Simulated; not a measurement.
# Pd3Sn, r2SCAN: a self-consistent calculation at fixed positions

Program: an electronic-structure code (development build), plane waves with its own PAW datasets. The cell is strained, with displaced atoms. It was generated, and needn't be a real material.

## Input

Lengths are in Å, energies in eV and positions fractional. Keys for the starting density, mixing and convergence are left out.

```yaml
crystal:
  lattice:
    - [3.925876, 0.029583, -0.043865]
    - [0.029583, 3.94135, -0.004892]
    - [-0.043865, -0.004892, 3.929606]
  atoms:
    - { symbol: Pd, position: [0.472691, 0.469396, 0.015621] }
    - { symbol: Pd, position: [0.987805, 0.462778, 0.477117] }
    - { symbol: Pd, position: [0.538574, 0.026208, 0.494482] }
    - { symbol: Sn, position: [0.030296, 0.036729, 0.014802] }
kpoints:
  mp_grid: { grid: [5, 5, 5], shift: [0.5, 0.0, 0.0] }
magnetization:
  spin_polarized: false
scf:
  occupations: { method: fermi_dirac }
  lower_state_search: "off"
hamiltonian:
  pseudopotentials: { kind: paw }
  xc: r2scan
basis:
  ecutwfc: 500
```

## Result

- Free energy: -26996.7674 eV per cell, -6749.1919 eV per atom (its zero depends on the PAW datasets)
- Energy extrapolated to zero smearing: -26996.7523 eV per cell
- Valence electrons: 68
- k-points at the start of the run: 63
- Spin: not polarised

Electrons near each atom are the smooth valence density's integral over a sphere (radii in Å: Pd 1.40, Sn 1.40). The spheres may overlap, only waves up to 11 Å⁻¹ are summed, and the values aren't ionic charges.

| Atom | Electrons |
|---|---|
| Pd 1 | 17.62 |
| Pd 2 | 17.64 |
| Pd 3 | 17.60 |
| Sn 4 | 12.57 |

Long-wave Fourier components of the smooth valence density, as the integral over the cell of the density times exp(-iG·r), in electrons:

| h k l | d, Å | Re | Im |
|---|---|---|---|
| 0 1 0 | 3.941 | -3.82 | -10.5 |
| 0 0 1 | 3.929 | -3.97 | -4.76 |
| 1 0 0 | 3.925 | -3.61 | 0.13 |
| 1 0 -1 | 2.808 | -3.42 | -5.99 |
| 1 1 0 | 2.802 | -3.36 | 1.82 |
| 0 1 -1 | 2.785 | -2.80 | -1.04 |
| 0 1 1 | 2.779 | -4.40 | 2.01 |
| 1 -1 0 | 2.760 | -3.18 | 2.67 |
| 1 0 1 | 2.746 | -3.57 | -7.54 |
| 1 1 -1 | 2.300 | 30.9 | -0.33 |
| 1 -1 -1 | 2.274 | 32.1 | -2.15 |
| 1 1 1 | 2.263 | 29.8 | 0.02 |
| 1 -1 1 | 2.244 | 32.0 | -1.85 |
| 0 2 0 | 1.970 | 24.6 | 1.39 |

This state isn't known to be the ground state.
